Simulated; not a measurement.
# O8Cr2Nd2, PBE: a self-consistent calculation at fixed positions

Program: an electronic-structure code (development build), plane waves with its own PAW datasets. The cell matches entry 1532137 of the Crystallography Open Database, at 1.026 times its volume per atom.

## Input

Lengths are in Å, energies in eV and positions fractional. Keys for the starting density, mixing and convergence are left out.

```yaml
crystal:
  lattice:
    - [-3.66429076, 3.66429076, 3.20638049]
    - [3.66429076, -3.66429076, 3.20638049]
    - [3.66429076, 3.66429076, -3.20638049]
  symmetry: { detect: false, time_reversal: true }
  atoms:
    - { symbol: O, position: [0.63, 0.202, 0.428] }
    - { symbol: O, position: [0.202, 0.274, 0.572] }
    - { symbol: O, position: [0.274, 0.202, 0.072] }
    - { symbol: O, position: [0.202, 0.63, 0.928] }
    - { symbol: O, position: [0.37, 0.798, 0.572] }
    - { symbol: O, position: [0.798, 0.37, 0.072] }
    - { symbol: O, position: [0.726, 0.798, 0.928] }
    - { symbol: O, position: [0.798, 0.726, 0.428] }
    - { symbol: Cr, position: [0.625, 0.375, 0.25], spin: 3.0 }
    - { symbol: Cr, position: [0.375, 0.625, 0.75], spin: 3.0 }
    - { symbol: Nd, position: [0.875, 0.125, 0.75], spin: 3.0 }
    - { symbol: Nd, position: [0.125, 0.875, 0.25], spin: 3.0 }
kpoints:
  mp_grid: { grid: [4, 4, 4], shift: [0.0, 0.0, 0.0] }
magnetization:
  spin_polarized: true
scf:
  occupations: { method: methfessel_paxton, width: 0.1575 }
  lower_state_search: "off"
hamiltonian:
  pseudopotentials: { kind: paw }
  xc: pbe
basis:
  ecutwfc: 420
```

## Result

- Free energy: -25968.1799 eV per cell, -2164.0150 eV per atom (its zero depends on the PAW datasets)
- Energy extrapolated to zero smearing: -25968.1752 eV per cell
- Valence electrons: 104
- k-points at the start of the run: 36
- Spin: collinear
- Total spin moment of the cell: about 8.0 μB

Electrons near each atom are the smooth valence density's integral over a sphere (radii in Å: O 0.95, Cr 1.40, Nd 1.40). The spheres may overlap, only waves up to 11 Å⁻¹ are summed, and the values aren't ionic charges. The spin moments are the program's own, from other spheres that don't overlap.

| Atom | Electrons | Spin moment, μB |
|---|---|---|
| O 1 | 5.70 | -0.01 |
| O 2 | 5.70 | -0.02 |
| O 3 | 5.70 | -0.02 |
| O 4 | 5.70 | -0.01 |
| O 5 | 5.70 | -0.01 |
| O 6 | 5.70 | -0.01 |
| O 7 | 5.70 | -0.02 |
| O 8 | 5.70 | -0.02 |
| Cr 9 | 15.90 | 0.74 |
| Cr 10 | 15.90 | 0.74 |
| Nd 11 | 11.51 | 2.93 |
| Nd 12 | 11.51 | 2.93 |

Long-wave Fourier components of the smooth valence density, as its integral over the cell times exp(-iG·r), in electrons:

| h k l | d, Å | Re | Im |
|---|---|---|---|
| 0 1 0 | 4.826 | -4.84 | 0.00 |
| 0 1 -1 | 4.826 | 4.83 | 0.00 |
| 1 0 0 | 4.826 | -4.84 | 0.00 |
| 1 0 -1 | 4.826 | -4.83 | 0.00 |
| 1 -1 -1 | 3.664 | 44.3 | 0.00 |
| 1 -1 1 | 3.664 | -44.3 | 0.00 |
| 2 -1 -1 | 2.918 | -14.4 | 0.00 |
| 0 1 1 | 2.918 | -14.4 | 0.00 |
| 0 1 -2 | 2.918 | 14.4 | 0.00 |
| 1 0 1 | 2.918 | 14.4 | 0.00 |
| 1 0 -2 | 2.918 | 14.4 | 0.00 |
| 1 -2 0 | 2.918 | 14.4 | 0.00 |
| 1 -2 1 | 2.918 | 14.4 | 0.00 |
| 2 -1 0 | 2.918 | 14.4 | 0.00 |

This state isn't known to be the ground state. An open f shell has many self-consistent states, and a run often ends in a higher one.
